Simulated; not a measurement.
# MgK2H4, PBE: a self-consistent calculation at fixed positions

Program: an electronic-structure code (development build), plane waves with its own PAW datasets. The cell is disordered. It was generated, and needn't be a real material.

## Input

Lengths are in Å, energies in eV and positions fractional. Keys for the starting density, mixing and convergence are left out.

```yaml
crystal:
  lattice:
    - [4.286481, 1.493986, -0.259149]
    - [0.508582, 5.182963, 0.821991]
    - [0.446612, -0.252495, 5.681177]
  atoms:
    - { symbol: Mg, position: [0.187736, 0.46588, 0.94779] }
    - { symbol: K, position: [0.892432, 0.042207, 0.170093] }
    - { symbol: K, position: [0.609162, 0.596364, 0.542102] }
    - { symbol: H, position: [0.697802, 0.543014, 0.983443] }
    - { symbol: H, position: [0.142842, 0.297011, 0.390878] }
    - { symbol: H, position: [0.189668, 0.273935, 0.643502] }
    - { symbol: H, position: [0.75281, 0.018379, 0.71781] }
kpoints:
  mp_grid: { grid: [4, 4, 3], shift: [0.5, 0.0, 0.0] }
magnetization:
  spin_polarized: false
scf:
  occupations: { method: fermi_dirac }
  lower_state_search: "off"
hamiltonian:
  pseudopotentials: { kind: paw }
  xc: pbe
basis:
  ecutwfc: 420
```

## Result

- Free energy: -5060.6560 eV per cell, -722.9509 eV per atom (its zero depends on the PAW datasets)
- Energy extrapolated to zero smearing: -5060.6411 eV per cell
- Valence electrons: 32
- k-points at the start of the run: 24
- Spin: not polarised

Electrons near each atom are the smooth valence density's integral over a sphere (radii in Å: Mg 1.40, K 1.40, H 0.66). The spheres may overlap, only waves up to 11 Å⁻¹ are summed, and the values aren't ionic charges.

| Atom | Electrons |
|---|---|
| Mg 1 | 8.78 |
| K 2 | 7.88 |
| K 3 | 7.87 |
| H 4 | 0.61 |
| H 5 | 0.57 |
| H 6 | 0.57 |
| H 7 | 0.56 |

Long-wave Fourier components of the smooth valence density, as its integral over the cell times exp(-iG·r), in electrons:

| h k l | d, Å | Re | Im |
|---|---|---|---|
| 0 0 1 | 5.656 | 4.17 | -0.31 |
| 0 1 0 | 4.780 | -7.57 | -1.45 |
| 1 0 0 | 4.152 | 3.73 | 1.00 |
| 1 1 0 | 4.059 | 1.40 | 2.45 |
| 0 1 1 | 3.909 | -1.95 | -12.3 |
| 0 1 -1 | 3.438 | 0.91 | 3.42 |
| 1 0 -1 | 3.431 | 4.55 | -2.55 |
| 1 1 1 | 3.397 | -1.41 | 5.84 |
| 1 0 1 | 3.269 | 11.4 | -10.5 |
| 1 1 -1 | 3.207 | -2.49 | 16.2 |
| 0 0 2 | 2.828 | 6.85 | -2.33 |
| 1 -1 0 | 2.646 | 7.23 | 10.8 |
| 0 1 2 | 2.585 | -10.5 | -4.06 |
| 1 2 0 | 2.574 | 10.8 | 2.79 |

This state isn't known to be the ground state.
